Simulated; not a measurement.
# MnSbPd2, PBE: a self-consistent calculation at fixed positions

Program: an electronic-structure code (development build), plane waves with its own PAW datasets. The cell matches entry 1538225 of the Crystallography Open Database, at 0.984 times its volume per atom.

## Input

Lengths are in Å, energies in eV and positions fractional. Keys for the starting density, mixing and convergence are left out.

```yaml
crystal:
  lattice:
    - [0.0, 3.194578, 3.194578]
    - [3.194578, 0.0, 3.194578]
    - [3.194578, 3.194578, 0.0]
  atoms:
    - { symbol: Mn, position: [0.0, 0.0, 0.0] }
    - { symbol: Sb, position: [0.5, 0.5, 0.5] }
    - { symbol: Pd, position: [0.25, 0.25, 0.25] }
    - { symbol: Pd, position: [0.75, 0.75, 0.75] }
kpoints:
  mp_grid: { grid: [5, 5, 5], shift: [0.0, 0.0, 0.0] }
magnetization:
  spin_polarized: false
scf:
  occupations: { method: fermi_dirac }
  lower_state_search: "off"
hamiltonian:
  pseudopotentials: { kind: paw }
  xc: pbe
basis:
  ecutwfc: 420
```

## Result

- Free energy: -24328.3211 eV per cell, -6082.0803 eV per atom (its zero depends on the PAW datasets)
- Energy extrapolated to zero smearing: -24328.1660 eV per cell
- Valence electrons: 66
- k-points at the start of the run: 10
- Spin: not polarised

Electrons near each atom are the smooth valence density's integral over a sphere (radii in Å: Mn 1.40, Sb 1.40, Pd 1.40). The spheres may overlap, only waves up to 11 Å⁻¹ are summed, and the values aren't ionic charges.

| Atom | Electrons |
|---|---|
| Mn 1 | 14.28 |
| Sb 2 | 13.19 |
| Pd 3 | 17.40 |
| Pd 4 | 17.40 |

Long-wave Fourier components of the smooth valence density, as its integral over the cell times exp(-iG·r), in electrons:

| h k l | d, Å | Re | Im |
|---|---|---|---|
| 0 1 0 | 3.689 | 1.34 | 0.00 |
| 1 0 0 | 3.689 | 1.34 | 0.00 |
| 0 0 1 | 3.689 | 1.34 | 0.00 |
| 1 1 1 | 3.689 | 1.34 | 0.00 |
| 0 1 1 | 3.195 | -4.38 | 0.00 |
| 1 0 1 | 3.195 | -4.38 | 0.00 |
| 1 1 0 | 3.195 | -4.38 | 0.00 |
| 0 1 -1 | 2.259 | 32.6 | 0.00 |
| 1 0 -1 | 2.259 | 32.6 | 0.00 |
| 1 -1 0 | 2.259 | 32.6 | 0.00 |
| 1 2 1 | 2.259 | 32.6 | 0.00 |
| 2 1 1 | 2.259 | 32.6 | 0.00 |
| 1 1 2 | 2.259 | 32.6 | 0.00 |
| 1 -1 1 | 1.926 | 1.65 | 0.00 |

This state isn't known to be the ground state.
